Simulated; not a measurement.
# NNd, PBEsol: a self-consistent calculation at fixed positions

Program: an electronic-structure code (development build), plane waves with its own PAW datasets. The cell matches entry 1538268 of the Crystallography Open Database, at 1.017 times its volume per atom.

## Input

Lengths are in Å, energies in eV and positions fractional. Keys for the starting density, mixing and convergence are left out.

```yaml
crystal:
  lattice:
    - [0.0, 2.56411, 2.56411]
    - [2.56411, 0.0, 2.56411]
    - [2.56411, 2.56411, 0.0]
  atoms:
    - { symbol: "N", position: [0.0, 0.0, 0.0] }
    - { symbol: Nd, position: [0.5, 0.5, 0.5] }
kpoints:
  mp_grid: { grid: [6, 6, 6], shift: [0.0, 0.0, 0.0] }
magnetization:
  spin_polarized: false
scf:
  occupations: { method: gaussian, width: 0.0244 }
  lower_state_search: "off"
hamiltonian:
  pseudopotentials: { kind: paw }
  xc: pbesol
basis:
  ecutwfc: 420
```

## Result

- Free energy: -7615.5065 eV per cell, -3807.7533 eV per atom (its zero depends on the PAW datasets)
- Energy extrapolated to zero smearing: -7615.5017 eV per cell
- Valence electrons: 19
- k-points at the start of the run: 16
- Spin: not polarised

Electrons near each atom are the smooth valence density's integral over a sphere (radii in Å: N 1.02, Nd 1.40). The spheres may overlap, only waves up to 11 Å⁻¹ are summed, and the values aren't ionic charges.

| Atom | Electrons |
|---|---|
| N 1 | 4.68 |
| Nd 2 | 11.55 |

Long-wave Fourier components of the smooth valence density, as its integral over the cell times exp(-iG·r), in electrons:

| h k l | d, Å | Re | Im |
|---|---|---|---|
| 0 0 1 | 2.961 | -3.00 | 0.00 |
| 0 1 0 | 2.961 | -3.00 | 0.00 |
| 1 0 0 | 2.961 | -3.00 | 0.00 |
| 1 1 1 | 2.961 | -3.00 | 0.00 |
| 0 1 1 | 2.564 | 8.12 | 0.00 |
| 1 0 1 | 2.564 | 8.12 | 0.00 |
| 1 1 0 | 2.564 | 8.12 | 0.00 |
| 0 1 -1 | 1.813 | 3.92 | 0.00 |
| 1 0 -1 | 1.813 | 3.92 | 0.00 |
| 1 1 2 | 1.813 | 3.92 | 0.00 |
| 1 2 1 | 1.813 | 3.92 | 0.00 |
| 1 -1 0 | 1.813 | 3.92 | 0.00 |
| 2 1 1 | 1.813 | 3.92 | 0.00 |
| 0 1 2 | 1.546 | -0.13 | 0.00 |

This state isn't known to be the ground state.
